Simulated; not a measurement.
# F6K2Bi, r2SCAN with spin-orbit coupling: a self-consistent calculation at fixed positions

Program: an electronic-structure code (development build), plane waves with its own PAW datasets. The cell is a known structure type with other elements put in, at an estimated volume. It was generated, and needn't be a real material.

## Input

Lengths are in Å, energies in eV and positions fractional. Keys for the starting density, mixing and convergence are left out.

```yaml
crystal:
  lattice:
    - [6.03123, 0.0, 0.0]
    - [-3.015615, 5.223201, 0.0]
    - [0.0, 0.0, 4.845364]
  atoms:
    - { symbol: F, position: [0.1626, 0.8374, 0.226] }
    - { symbol: F, position: [0.1626, 0.3252, 0.226] }
    - { symbol: F, position: [0.6748, 0.8374, 0.226] }
    - { symbol: F, position: [0.8374, 0.1626, 0.774] }
    - { symbol: F, position: [0.3252, 0.1626, 0.774] }
    - { symbol: F, position: [0.8374, 0.6748, 0.774] }
    - { symbol: K, position: [0.3333, 0.6667, 0.7088] }
    - { symbol: K, position: [0.6667, 0.3333, 0.2912] }
    - { symbol: Bi, position: [0.0, 0.0, 0.0] }
kpoints:
  mp_grid: { grid: [4, 4, 4], shift: [0.0, 0.0, 0.0] }
magnetization:
  noncollinear: true
  spin_orbit: true
scf:
  occupations: { method: fermi_dirac, width: 0.0175 }
hamiltonian:
  pseudopotentials: { kind: paw_fr }
  xc: r2scan
basis:
  ecutwfc: 500
```

## Result

- Free energy: -20324.3566 eV per cell, -2258.2618 eV per atom (its zero depends on the PAW datasets)
- Energy extrapolated to zero smearing: -20324.3537 eV per cell
- Valence electrons: 75
- k-points at the start of the run: 24
- Spin: spinor wavefunctions, with every site's spin moment under 0.01 μB

Electrons near each atom are the smooth valence density's integral over a sphere (radii in Å: F 0.96, K 1.40, Bi 1.40). The spheres may overlap, only waves up to 11 Å⁻¹ are summed, and the values aren't ionic charges.

| Atom | Electrons |
|---|---|
| F 1 | 6.75 |
| F 2 | 6.75 |
| F 3 | 6.75 |
| F 4 | 6.75 |
| F 5 | 6.75 |
| F 6 | 6.75 |
| K 7 | 7.79 |
| K 8 | 7.79 |
| Bi 9 | 13.35 |

Long-wave Fourier components of the smooth valence density, as its integral over the cell times exp(-iG·r), in electrons:

| h k l | d, Å | Re | Im |
|---|---|---|---|
| 1 0 0 | 5.223 | 12.1 | 0.00 |
| 0 1 0 | 5.223 | 12.1 | 0.00 |
| 1 -1 0 | 5.223 | 12.1 | 0.00 |
| 0 0 1 | 4.845 | 13.4 | 0.00 |
| 0 1 1 | 3.552 | 11.5 | 0.00 |
| 0 1 -1 | 3.552 | 11.6 | 0.00 |
| 1 0 1 | 3.552 | 11.6 | 0.00 |
| 1 0 -1 | 3.552 | 11.5 | 0.00 |
| 1 -1 1 | 3.552 | 11.5 | 0.00 |
| 1 -1 -1 | 3.552 | 11.6 | 0.00 |
| 1 1 0 | 3.016 | 6.96 | 0.00 |
| 2 -1 0 | 3.016 | 6.96 | 0.00 |
| 1 -2 0 | 3.016 | 6.96 | 0.00 |
| 2 0 0 | 2.612 | -12.9 | 0.00 |

A later search on this cell and these settings reached a lower state, so the state above isn't the ground state.
